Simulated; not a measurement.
# Na8As8, a composed functional: a self-consistent calculation at fixed positions

Program: an electronic-structure code (development build), plane waves with its own PAW datasets. The cell is a slab in vacuum. It was generated, and needn't be a real material.

## Input

Lengths are in Å, energies in eV and positions fractional. Keys for the starting density, mixing and convergence are left out.

```yaml
crystal:
  lattice:
    - [7.112736, 0.0, 0.0]
    - [0.106099, -5.178507, 0.0]
    - [0.0, 0.0, 21.152871]
  atoms:
    - { symbol: Na, position: [0.523282, 0.698859, 0.064312] }
    - { symbol: Na, position: [0.015197, 0.756968, 0.306146] }
    - { symbol: Na, position: [0.968575, 0.243275, 0.182379] }
    - { symbol: Na, position: [0.507848, 0.302252, 0.421652] }
    - { symbol: As, position: [0.723025, 0.757633, 0.216974] }
    - { symbol: As, position: [0.22536, 0.793186, 0.447247] }
    - { symbol: As, position: [0.793182, 0.268995, 0.037924] }
    - { symbol: As, position: [0.261905, 0.226826, 0.29132] }
    - { symbol: As, position: [0.208569, 0.265066, 0.03417] }
    - { symbol: As, position: [0.706801, 0.275965, 0.291552] }
    - { symbol: As, position: [0.289239, 0.71525, 0.205556] }
    - { symbol: As, position: [0.801391, 0.734712, 0.446501] }
    - { symbol: Na, position: [0.987136, 0.764223, 0.086486] }
    - { symbol: Na, position: [0.511801, 0.753996, 0.350479] }
    - { symbol: Na, position: [0.52545, 0.245447, 0.148923] }
    - { symbol: Na, position: [0.00979, 0.292145, 0.390923] }
kpoints:
  mp_grid: { grid: [3, 4, 1], shift: [0.0, 0.0, 0.0] }
magnetization:
  spin_polarized: false
scf:
  occupations: { method: gaussian, width: 0.0666 }
  lower_state_search: "off"
hamiltonian:
  pseudopotentials: { kind: paw }
  xc: { exchange: { rpw86: 0.22, pbe: 0.78 }, correlation: pbe }
basis:
  ecutwfc: 420
```

## Result

- Free energy: -50812.1700 eV per cell, -3175.7606 eV per atom (its zero depends on the PAW datasets)
- Energy extrapolated to zero smearing: -50812.1597 eV per cell
- Valence electrons: 192
- k-points at the start of the run: 7
- Spin: not polarised

Electrons near each atom are the smooth valence density's integral over a sphere (radii in Å: Na 1.40, As 1.40). The spheres may overlap, only waves up to 11 Å⁻¹ are summed, and the values aren't ionic charges.

| Atom | Electrons |
|---|---|
| Na 1 | 8.21 |
| Na 2 | 8.32 |
| Na 3 | 8.26 |
| Na 4 | 8.23 |
| As 5 | 13.74 |
| As 6 | 13.66 |
| As 7 | 13.71 |
| As 8 | 13.70 |
| As 9 | 13.62 |
| As 10 | 13.72 |
| As 11 | 13.66 |
| As 12 | 13.68 |
| Na 13 | 8.24 |
| Na 14 | 8.33 |
| Na 15 | 8.26 |
| Na 16 | 8.32 |

Long-wave Fourier components of the smooth valence density, as the integral over the cell of the density times exp(-iG·r), in electrons:

| h k l | d, Å | Re | Im |
|---|---|---|---|
| 0 0 1 | 21.153 | 2.06 | -123 |
| 0 0 2 | 10.576 | -2.84 | 7.03 |
| 1 0 0 | 7.111 | 3.59 | 3.74 |
| 0 0 3 | 7.051 | 12.6 | -31.0 |
| 1 0 1 | 6.740 | 4.81 | 4.74 |
| 1 0 -1 | 6.740 | -1.47 | 0.73 |
| 1 0 2 | 5.901 | 12.4 | -0.96 |
| 1 0 -2 | 5.901 | 5.73 | -1.44 |
| 0 0 4 | 5.288 | 21.5 | -0.50 |
| 0 1 0 | 5.178 | -8.22 | -0.15 |
| 0 1 1 | 5.030 | -1.70 | -21.0 |
| 0 1 -1 | 5.030 | -4.66 | -29.7 |
| 1 0 3 | 5.007 | 3.92 | -6.09 |
| 1 0 -3 | 5.007 | 2.12 | 3.75 |

This state isn't known to be the ground state.
